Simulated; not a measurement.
# TiZn3, PBE: a self-consistent calculation at fixed positions

Program: an electronic-structure code (development build), plane waves with its own PAW datasets. The cell matches entry 1527931 of the Crystallography Open Database, at 0.458 times its volume per atom.

## Input

Lengths are in Å, energies in eV and positions fractional. Keys for the starting density, mixing and convergence are left out.

```yaml
crystal:
  lattice:
    - [3.031435, 0.0, 0.0]
    - [0.0, 3.031435, 0.0]
    - [0.0, 0.0, 3.031435]
  atoms:
    - { symbol: Ti, position: [0.0, 0.0, 0.0] }
    - { symbol: Zn, position: [0.0, 0.5, 0.5] }
    - { symbol: Zn, position: [0.5, 0.0, 0.5] }
    - { symbol: Zn, position: [0.5, 0.5, 0.0] }
kpoints:
  mp_grid: { grid: [6, 6, 6], shift: [0.5, 0.5, 0.5] }
magnetization:
  spin_polarized: false
scf:
  occupations: { method: fermi_dirac }
  lower_state_search: "off"
hamiltonian:
  pseudopotentials: { kind: paw }
  xc: pbe
basis:
  ecutwfc: 420
```

## Result

- Free energy: -12435.3505 eV per cell, -3108.8376 eV per atom (its zero depends on the PAW datasets)
- Energy extrapolated to zero smearing: -12435.3095 eV per cell
- Valence electrons: 48
- k-points at the start of the run: 10
- Spin: not polarised

Electrons near each atom are the smooth valence density's integral over a sphere (radii in Å: Ti 1.40, Zn 1.40). The spheres may overlap, only waves up to 11 Å⁻¹ are summed, and the values aren't ionic charges.

| Atom | Electrons |
|---|---|
| Ti 1 | 14.55 |
| Zn 2 | 14.77 |
| Zn 3 | 14.77 |
| Zn 4 | 14.77 |

Long-wave Fourier components of the smooth valence density, as its integral over the cell times exp(-iG·r), in electrons:

| h k l | d, Å | Re | Im |
|---|---|---|---|
| 0 0 1 | 3.031 | -0.80 | 0.00 |
| 0 1 0 | 3.031 | -0.80 | 0.00 |
| 1 0 0 | 3.031 | -0.80 | 0.00 |
| 0 1 1 | 2.143 | -1.34 | 0.00 |
| 0 1 -1 | 2.143 | -1.34 | 0.00 |
| 1 0 1 | 2.143 | -1.34 | 0.00 |
| 1 0 -1 | 2.143 | -1.34 | 0.00 |
| 1 1 0 | 2.143 | -1.34 | 0.00 |
| 1 -1 0 | 2.143 | -1.34 | 0.00 |
| 1 1 1 | 1.750 | 20.6 | 0.00 |
| 1 1 -1 | 1.750 | 20.6 | 0.00 |
| 1 -1 1 | 1.750 | 20.6 | 0.00 |
| 1 -1 -1 | 1.750 | 20.6 | 0.00 |
| 0 0 2 | 1.516 | 17.4 | 0.00 |

This state isn't known to be the ground state.
